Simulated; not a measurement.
# La2Fe2O6, a composed functional: a self-consistent calculation at fixed positions

Program: an electronic-structure code (development build), plane waves with its own PAW datasets. The cell is strained, with displaced atoms. It was generated, and needn't be a real material.

## Input

Lengths are in Å, energies in eV and positions fractional. Keys for the starting density, mixing and convergence are left out.

```yaml
crystal:
  lattice:
    - [2.833608, 1.605367, 4.606319]
    - [-2.819998, 1.620174, 4.592646]
    - [0.019628, -3.297821, 4.625232]
  atoms:
    - { symbol: La, position: [0.232841, 0.277365, 0.272898] }
    - { symbol: La, position: [0.755794, 0.77016, 0.724303] }
    - { symbol: Fe, position: [9.8e-05, 0.964753, 0.011459] }
    - { symbol: Fe, position: [0.511476, 0.497459, 0.508429] }
    - { symbol: O, position: [0.317968, 0.176221, 0.769522] }
    - { symbol: O, position: [0.760152, 0.368527, 0.167121] }
    - { symbol: O, position: [0.247753, 0.723204, 0.293002] }
    - { symbol: O, position: [0.703245, 0.829227, 0.254938] }
    - { symbol: O, position: [0.269072, 0.734483, 0.751017] }
    - { symbol: O, position: [0.8215, 0.224366, 0.687001] }
kpoints:
  mp_grid: { grid: [4, 4, 4], shift: [0.0, 0.5, 0.0] }
magnetization:
  spin_polarized: false
scf:
  occupations: { method: fermi_dirac, width: 0.0197 }
  lower_state_search: "off"
hamiltonian:
  pseudopotentials: { kind: paw }
  xc: { exchange: r2scan, correlation: pbe }
basis:
  ecutwfc: 500
```

## Result

- Free energy: -24917.6273 eV per cell, -2491.7627 eV per atom (its zero depends on the PAW datasets)
- Energy extrapolated to zero smearing: -24917.6144 eV per cell
- Valence electrons: 90
- k-points at the start of the run: 32
- Spin: not polarised

Electrons near each atom are the smooth valence density's integral over a sphere (radii in Å: La 1.40, Fe 1.40, O 0.95). The spheres may overlap, only waves up to 11 Å⁻¹ are summed, and the values aren't ionic charges.

| Atom | Electrons |
|---|---|
| La 1 | 8.06 |
| La 2 | 8.10 |
| Fe 3 | 16.10 |
| Fe 4 | 16.21 |
| O 5 | 5.66 |
| O 6 | 5.66 |
| O 7 | 5.69 |
| O 8 | 5.73 |
| O 9 | 5.70 |
| O 10 | 5.71 |

Long-wave Fourier components of the smooth valence density, as its integral over the cell times exp(-iG·r), in electrons:

| h k l | d, Å | Re | Im |
|---|---|---|---|
| 0 0 1 | 4.642 | -2.38 | 0.21 |
| 0 1 0 | 4.614 | 0.14 | 4.09 |
| 1 1 1 | 4.608 | -0.35 | 3.28 |
| 1 0 0 | 4.607 | -0.67 | 0.72 |
| 1 0 1 | 4.021 | 22.9 | -1.21 |
| 0 1 1 | 3.993 | 22.8 | 5.12 |
| 1 1 0 | 3.983 | 22.3 | -0.13 |
| 1 1 2 | 2.840 | 20.6 | -5.11 |
| 0 1 -1 | 2.839 | 18.3 | -2.22 |
| 1 -1 0 | 2.827 | 18.8 | -0.99 |
| 1 0 -1 | 2.827 | 19.6 | 1.57 |
| 2 1 1 | 2.821 | 20.4 | 0.71 |
| 1 2 1 | 2.814 | 22.5 | 7.46 |
| 1 0 2 | 2.430 | 11.4 | 1.02 |

This state isn't known to be the ground state.
